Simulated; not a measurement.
# Yb2Ho4, a composed functional: a self-consistent calculation at fixed positions

Program: an electronic-structure code (development build), plane waves with its own PAW datasets. The cell is a known structure type with other elements put in, at an estimated volume. It was generated, and needn't be a real material.

## Input

Lengths are in Å, energies in eV and positions fractional. Keys for the starting density, mixing and convergence are left out.

```yaml
crystal:
  lattice:
    - [0.0, 4.254145, 4.254145]
    - [4.254145, 0.0, 4.254145]
    - [4.254145, 4.254145, 0.0]
  atoms:
    - { symbol: Yb, position: [0.0, 0.0, 0.0] }
    - { symbol: Yb, position: [0.25, 0.25, 0.25] }
    - { symbol: Ho, position: [0.625, 0.625, 0.625] }
    - { symbol: Ho, position: [0.125, 0.625, 0.625] }
    - { symbol: Ho, position: [0.625, 0.625, 0.125] }
    - { symbol: Ho, position: [0.625, 0.125, 0.625] }
kpoints:
  mp_grid: { grid: [4, 4, 4], shift: [0.0, 0.0, 0.0] }
magnetization:
  spin_polarized: false
scf:
  occupations: { method: fermi_dirac }
  lower_state_search: "off"
hamiltonian:
  pseudopotentials: { kind: paw }
  xc:
    exchange: { pbe: { weight: 1.0, kappa: 1.045, mu: 0.2608 } }
    correlation: { pbe: { weight: 1.0, beta: 0.0527 } }
basis:
  ecutwfc: 420
```

## Result

- Free energy: -73263.9360 eV per cell, -12210.6560 eV per atom (its zero depends on the PAW datasets)
- Energy extrapolated to zero smearing: -73262.7592 eV per cell
- Valence electrons: 132
- k-points at the start of the run: 8
- Spin: not polarised

Electrons near each atom are the smooth valence density's integral over a sphere (radii in Å: Yb 1.40, Ho 1.40). The spheres may overlap, only waves up to 11 Å⁻¹ are summed, and the values aren't ionic charges.

| Atom | Electrons |
|---|---|
| Yb 1 | 22.09 |
| Yb 2 | 22.09 |
| Ho 3 | 19.28 |
| Ho 4 | 19.28 |
| Ho 5 | 19.28 |
| Ho 6 | 19.28 |

Long-wave Fourier components of the smooth valence density, as its integral over the cell times exp(-iG·r), in electrons:

| h k l | d, Å | Re | Im |
|---|---|---|---|
| 0 0 1 | 4.912 | -4.31 | 4.31 |
| 0 1 0 | 4.912 | -4.31 | 4.31 |
| 1 0 0 | 4.912 | -4.31 | 4.31 |
| 1 1 1 | 4.912 | -4.31 | -4.31 |
| 0 1 -1 | 3.008 | 33.0 | 0.00 |
| 1 0 -1 | 3.008 | 33.0 | 0.00 |
| 1 1 2 | 3.008 | 33.0 | 0.00 |
| 1 2 1 | 3.008 | 33.0 | 0.00 |
| 1 -1 0 | 3.008 | 33.0 | 0.00 |
| 2 1 1 | 3.008 | 33.0 | 0.00 |
| 0 1 2 | 2.565 | 31.8 | 31.8 |
| 0 2 1 | 2.565 | 31.8 | 31.8 |
| 1 0 2 | 2.565 | 31.8 | 31.8 |
| 1 1 -1 | 2.565 | 31.8 | -31.8 |

This state isn't known to be the ground state.
